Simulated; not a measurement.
# Te15Os8, a composed functional: a self-consistent calculation at fixed positions

Program: an electronic-structure code (development build), plane waves with its own PAW datasets. The cell is a crystal's, with a point defect. It was generated, and needn't be a real material.

## Input

Lengths are in Å, energies in eV and positions fractional. Keys for the starting density, mixing and convergence are left out.

```yaml
crystal:
  lattice:
    - [6.489372, 0.011971, -6.503765]
    - [0.01181, 6.502297, -0.00016]
    - [6.492977, 0.01165, 6.507371]
  atoms:
    - { symbol: Te, position: [0.010206, 0.387179, 0.391942] }
    - { symbol: Te, position: [0.510913, 0.385016, 0.868723] }
    - { symbol: Te, position: [0.133751, 0.619208, 0.98829] }
    - { symbol: Te, position: [0.137423, 0.138265, 0.720649] }
    - { symbol: Te, position: [0.586383, 0.148528, 0.274686] }
    - { symbol: Te, position: [0.213795, 0.906364, 0.387085] }
    - { symbol: Te, position: [0.758311, 0.857341, 0.911353] }
    - { symbol: Te, position: [0.003499, 0.632488, 0.631935] }
    - { symbol: Te, position: [0.494636, 0.608661, 0.120669] }
    - { symbol: Te, position: [0.363774, 0.421239, 0.481319] }
    - { symbol: Te, position: [0.878849, 0.370738, 0.979583] }
    - { symbol: Te, position: [0.384005, 0.854458, 0.74043] }
    - { symbol: Te, position: [0.877396, 0.867498, 0.229582] }
    - { symbol: Te, position: [0.26137, 0.179774, 0.123375] }
    - { symbol: Te, position: [0.763272, 0.141993, 0.620716] }
    - { symbol: Os, position: [0.968877, 0.010319, 0.012819] }
    - { symbol: Os, position: [0.506345, 0.998185, 0.521663] }
    - { symbol: Os, position: [0.978626, 0.003988, 0.493917] }
    - { symbol: Os, position: [0.49292, 0.99943, 0.985825] }
    - { symbol: Os, position: [0.231031, 0.524443, 0.24411] }
    - { symbol: Os, position: [0.764677, 0.510471, 0.755882] }
    - { symbol: Os, position: [0.253237, 0.478057, 0.796422] }
    - { symbol: Os, position: [0.765932, 0.485755, 0.233737] }
kpoints:
  mp_grid: { grid: [2, 3, 2], shift: [0.0, 0.0, 0.0] }
magnetization:
  spin_polarized: false
scf:
  occupations: { method: fermi_dirac }
  lower_state_search: "off"
hamiltonian:
  pseudopotentials: { kind: paw }
  xc: { exchange: r2scan, correlation: pbe }
basis:
  ecutwfc: 500
```

## Result

- Free energy: -196070.1069 eV per cell, -8524.7873 eV per atom (its zero depends on the PAW datasets)
- Energy extrapolated to zero smearing: -196070.0089 eV per cell
- Valence electrons: 368
- k-points at the start of the run: 8
- Spin: not polarised

Electrons near each atom are the smooth valence density's integral over a sphere (radii in Å: Te 1.40, Os 1.40). The spheres may overlap, only waves up to 11 Å⁻¹ are summed, and the values aren't ionic charges.

| Atom | Electrons |
|---|---|
| Te 1 | 14.24 |
| Te 2 | 14.27 |
| Te 3 | 14.49 |
| Te 4 | 14.19 |
| Te 5 | 14.16 |
| Te 6 | 14.22 |
| Te 7 | 14.34 |
| Te 8 | 14.21 |
| Te 9 | 14.16 |
| Te 10 | 14.08 |
| Te 11 | 14.35 |
| Te 12 | 14.24 |
| Te 13 | 14.32 |
| Te 14 | 14.16 |
| Te 15 | 14.26 |
| Os 16 | 15.19 |
| Os 17 | 14.76 |
| Os 18 | 15.14 |
| Os 19 | 14.77 |
| Os 20 | 15.09 |
| Os 21 | 14.97 |
| Os 22 | 15.22 |
| Os 23 | 14.70 |

Long-wave Fourier components of the smooth valence density, as its integral over the cell times exp(-iG·r), in electrons:

| h k l | d, Å | Re | Im |
|---|---|---|---|
| 0 0 1 | 9.193 | 18.3 | 2.56 |
| 1 0 0 | 9.188 | 15.7 | -10.8 |
| 1 0 -1 | 6.506 | -10.2 | 15.3 |
| 0 1 0 | 6.502 | -2.56 | -13.0 |
| 1 0 1 | 6.491 | -15.1 | 9.91 |
| 0 1 1 | 5.315 | -21.1 | 10.7 |
| 1 1 0 | 5.314 | -3.00 | 20.5 |
| 0 1 -1 | 5.302 | -16.7 | 11.2 |
| 1 -1 0 | 5.301 | -9.00 | 5.47 |
| 1 1 1 | 4.602 | 5.44 | -6.23 |
| 1 1 -1 | 4.599 | -17.6 | -0.64 |
| 1 -1 -1 | 4.599 | 20.8 | 11.9 |
| 0 0 2 | 4.596 | -0.35 | 3.05 |
| 2 0 0 | 4.594 | 3.75 | 21.1 |

This state isn't known to be the ground state.
